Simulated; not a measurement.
# O8V2Dy2, PBE: a self-consistent calculation at fixed positions

Program: an electronic-structure code (development build), plane waves with its own PAW datasets. The cell matches entry 1527822 of the Crystallography Open Database, at 1.035 times its volume per atom.

## Input

Lengths are in Å, energies in eV and positions fractional. Keys for the starting density, mixing and convergence are left out.

```yaml
crystal:
  lattice:
    - [-3.590918, 3.590918, 3.171135]
    - [3.590918, -3.590918, 3.171135]
    - [3.590918, 3.590918, -3.171135]
  atoms:
    - { symbol: O, position: [0.54, 0.35, 0.19] }
    - { symbol: O, position: [0.1, 0.41, 0.31] }
    - { symbol: O, position: [0.16, 0.35, 0.81] }
    - { symbol: O, position: [0.1, 0.79, 0.69] }
    - { symbol: O, position: [0.21, 0.9, 0.31] }
    - { symbol: O, position: [0.65, 0.46, 0.81] }
    - { symbol: O, position: [0.59, 0.9, 0.69] }
    - { symbol: O, position: [0.65, 0.84, 0.19] }
    - { symbol: V, position: [0.5, 0.5, 0.0] }
    - { symbol: V, position: [0.25, 0.75, 0.5] }
    - { symbol: Dy, position: [0.0, 0.0, 0.0] }
    - { symbol: Dy, position: [0.75, 0.25, 0.5] }
kpoints:
  mp_grid: { grid: [4, 4, 4], shift: [0.0, 0.0, 0.0] }
magnetization:
  spin_polarized: false
scf:
  occupations: { method: fermi_dirac }
  lower_state_search: "off"
hamiltonian:
  pseudopotentials: { kind: paw }
  xc: pbe
basis:
  ecutwfc: 420
```

## Result

- Free energy: -31581.0787 eV per cell, -2631.7566 eV per atom (its zero depends on the PAW datasets)
- Energy extrapolated to zero smearing: -31580.2388 eV per cell
- Valence electrons: 114
- k-points at the start of the run: 13
- Spin: not polarised

Electrons near each atom are the smooth valence density's integral over a sphere (radii in Å: O 0.95, V 1.40, Dy 1.40). The spheres may overlap, only waves up to 11 Å⁻¹ are summed, and the values aren't ionic charges.

| Atom | Electrons |
|---|---|
| O 1 | 5.76 |
| O 2 | 5.76 |
| O 3 | 5.76 |
| O 4 | 5.76 |
| O 5 | 5.76 |
| O 6 | 5.76 |
| O 7 | 5.76 |
| O 8 | 5.76 |
| V 9 | 15.58 |
| V 10 | 15.58 |
| Dy 11 | 17.77 |
| Dy 12 | 17.77 |

Long-wave Fourier components of the smooth valence density, as its integral over the cell times exp(-iG·r), in electrons:

| h k l | d, Å | Re | Im |
|---|---|---|---|
| 0 1 0 | 4.754 | 2.38 | -2.38 |
| 0 1 -1 | 4.754 | 2.38 | 2.38 |
| 1 0 0 | 4.754 | 2.38 | 2.38 |
| 1 0 -1 | 4.754 | 2.38 | -2.38 |
| 1 -1 1 | 3.591 | 51.6 | 0.00 |
| 1 -1 -1 | 3.591 | 51.6 | 0.00 |
| 0 1 -2 | 2.865 | -1.63 | 1.63 |
| 1 0 1 | 2.865 | -1.63 | 1.63 |
| 0 1 1 | 2.865 | -1.63 | -1.63 |
| 1 0 -2 | 2.865 | -1.63 | -1.63 |
| 1 -2 0 | 2.865 | -1.63 | 1.63 |
| 1 -2 1 | 2.865 | -1.63 | -1.63 |
| 2 -1 0 | 2.865 | -1.63 | 1.63 |
| 2 -1 -1 | 2.865 | -1.63 | -1.63 |

This state isn't known to be the ground state.
